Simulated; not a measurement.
# Cu2Sc2O4, revPBE: a self-consistent calculation at fixed positions

Program: an electronic-structure code (development build), plane waves with its own PAW datasets. The cell is strained, with displaced atoms. It was generated, and needn't be a real material.

## Input

Lengths are in Å, energies in eV and positions fractional. Keys for the starting density, mixing and convergence are left out.

```yaml
crystal:
  lattice:
    - [1.603275, 2.797071, 0.009809]
    - [-1.58156, 2.784534, 0.016632]
    - [-0.024198, 0.054141, 11.232474]
  atoms:
    - { symbol: Cu, position: [0.326373, 0.329401, 0.265668] }
    - { symbol: Cu, position: [0.625179, 0.693159, 0.749752] }
    - { symbol: Sc, position: [0.005548, 0.984798, 0.992579] }
    - { symbol: Sc, position: [0.044477, 0.93676, 0.499239] }
    - { symbol: O, position: [0.322992, 0.365266, 0.096387] }
    - { symbol: O, position: [0.677112, 0.670301, 0.582269] }
    - { symbol: O, position: [0.305638, 0.342523, 0.408714] }
    - { symbol: O, position: [0.667634, 0.719789, 0.919703] }
kpoints:
  mp_grid: { grid: [6, 6, 2], shift: [0.5, 0.5, 0.0] }
magnetization:
  spin_polarized: false
scf:
  occupations: { method: fermi_dirac, width: 0.0258 }
  lower_state_search: "off"
hamiltonian:
  pseudopotentials: { kind: paw }
  xc: revpbe
basis:
  ecutwfc: 420
```

## Result

- Free energy: -19817.7294 eV per cell, -2477.2162 eV per atom (its zero depends on the PAW datasets)
- Energy extrapolated to zero smearing: -19817.7294 eV per cell
- Valence electrons: 84
- k-points at the start of the run: 36
- Spin: not polarised

Electrons near each atom are the smooth valence density's integral over a sphere (radii in Å: Cu 1.40, Sc 1.40, O 0.95). The spheres may overlap, only waves up to 11 Å⁻¹ are summed, and the values aren't ionic charges.

| Atom | Electrons |
|---|---|
| Cu 1 | 19.62 |
| Cu 2 | 18.74 |
| Sc 3 | 10.29 |
| Sc 4 | 10.33 |
| O 5 | 5.73 |
| O 6 | 5.80 |
| O 7 | 5.97 |
| O 8 | 5.83 |

Long-wave Fourier components of the smooth valence density, as its integral over the cell times exp(-iG·r), in electrons:

| h k l | d, Å | Re | Im |
|---|---|---|---|
| 0 0 1 | 11.232 | -1.92 | -0.33 |
| 0 0 2 | 5.616 | -6.34 | 3.99 |
| 0 0 3 | 3.744 | 4.31 | 0.40 |
| 0 0 4 | 2.808 | 29.1 | -3.67 |
| 1 1 0 | 2.791 | -11.8 | 1.05 |
| 1 0 0 | 2.776 | -12.2 | -4.63 |
| 0 1 0 | 2.757 | -8.33 | 4.87 |
| 1 1 1 | 2.714 | 31.9 | 1.18 |
| 1 1 -1 | 2.702 | -30.1 | -2.14 |
| 1 0 1 | 2.695 | -29.5 | -0.53 |
| 1 0 -1 | 2.694 | 30.1 | 6.00 |
| 0 1 1 | 2.683 | -30.6 | 3.72 |
| 0 1 -1 | 2.672 | 34.0 | -3.15 |
| 1 1 2 | 2.509 | 16.8 | -0.42 |

This state isn't known to be the ground state.
